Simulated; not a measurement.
# Be10Se10, PBE: a self-consistent calculation at fixed positions

Program: an electronic-structure code (development build), plane waves with its own PAW datasets. The cell is a slab in vacuum. It was generated, and needn't be a real material.

## Input

Lengths are in Å, energies in eV and positions fractional. Keys for the starting density, mixing and convergence are left out.

```yaml
crystal:
  lattice:
    - [3.559006, 0.0, 0.0]
    - [1.643874, -3.169492, 0.0]
    - [0.0, 0.0, 44.08533168]
  atoms:
    - { symbol: Be, position: [0.130014, 0.083891, 0.19023688] }
    - { symbol: Be, position: [0.504828, 0.458404, 0.25525972] }
    - { symbol: Be, position: [0.829726, 0.765375, 0.32300135] }
    - { symbol: Be, position: [0.293948, 0.051578, 0.39331362] }
    - { symbol: Be, position: [0.611441, 0.400614, 0.45532856] }
    - { symbol: Be, position: [0.030841, 0.694213, 0.52582669] }
    - { symbol: Be, position: [0.347962, 0.05789, 0.59323072] }
    - { symbol: Be, position: [0.736372, 0.348431, 0.66156585] }
    - { symbol: Be, position: [0.134873, 0.631924, 0.72893665] }
    - { symbol: Be, position: [0.524528, 0.958818, 0.7969261] }
    - { symbol: Se, position: [0.452576, 0.469694, 0.204559] }
    - { symbol: Se, position: [0.860563, 0.772383, 0.27124292] }
    - { symbol: Se, position: [0.17057, 0.123507, 0.33951251] }
    - { symbol: Se, position: [0.602175, 0.417459, 0.40541169] }
    - { symbol: Se, position: [0.990284, 0.728482, 0.47773252] }
    - { symbol: Se, position: [0.342756, 0.054886, 0.5422732] }
    - { symbol: Se, position: [0.713658, 0.341153, 0.61210241] }
    - { symbol: Se, position: [0.069776, 0.69081, 0.67734254] }
    - { symbol: Se, position: [0.397516, 0.036842, 0.74432187] }
    - { symbol: Se, position: [0.812453, 0.287653, 0.80976312] }
kpoints:
  mp_grid: { grid: [6, 6, 1], shift: [0.0, 0.5, 0.0] }
magnetization:
  spin_polarized: false
scf:
  occupations: { method: fermi_dirac }
hamiltonian:
  pseudopotentials: { kind: paw }
  xc: pbe
basis:
  ecutwfc: 420
efield:
  axis: 3
  dipole_correction: true
```

## Result

- Free energy: -55630.3950 eV per cell, -2781.5197 eV per atom (its zero depends on the PAW datasets)
- Energy extrapolated to zero smearing: -55630.3166 eV per cell
- Valence electrons: 180
- k-points at the start of the run: 18
- Spin: not polarised

Electrons near each atom are the smooth valence density's integral over a sphere (radii in Å: Be 1.31, Se 1.40). The spheres may overlap, only waves up to 11 Å⁻¹ are summed, and the values aren't ionic charges.

| Atom | Electrons |
|---|---|
| Be 1 | 2.03 |
| Be 2 | 2.23 |
| Be 3 | 2.15 |
| Be 4 | 2.26 |
| Be 5 | 2.00 |
| Be 6 | 2.32 |
| Be 7 | 2.14 |
| Be 8 | 2.28 |
| Be 9 | 2.31 |
| Be 10 | 2.35 |
| Se 11 | 15.31 |
| Se 12 | 15.30 |
| Se 13 | 15.26 |
| Se 14 | 15.37 |
| Se 15 | 15.24 |
| Se 16 | 15.29 |
| Se 17 | 15.29 |
| Se 18 | 15.29 |
| Se 19 | 15.28 |
| Se 20 | 15.22 |

Long-wave Fourier components of the smooth valence density, as its integral over the cell times exp(-iG·r), in electrons:

| h k l | d, Å | Re | Im |
|---|---|---|---|
| 0 0 1 | 44.085 | -72.5 | 3.45 |
| 0 0 2 | 22.043 | -39.4 | 2.16 |
| 0 0 3 | 14.695 | -1.46 | 0.30 |
| 0 0 4 | 11.021 | 19.3 | -3.15 |
| 0 0 5 | 8.817 | 16.7 | -2.41 |
| 0 0 6 | 7.348 | 3.79 | -1.60 |
| 0 0 7 | 6.298 | -16.5 | 5.34 |
| 0 0 8 | 5.511 | -9.04 | 1.90 |
| 0 0 9 | 4.898 | -4.68 | 1.96 |
| 0 0 10 | 4.409 | 12.9 | -4.79 |
| 0 0 11 | 4.008 | 14.0 | -7.06 |
| 0 0 12 | 3.674 | 3.99 | -0.98 |
| 0 0 13 | 3.391 | -18.0 | 5.19 |
| 0 1 0 | 3.170 | -3.80 | -9.58 |

This state isn't known to be the ground state.
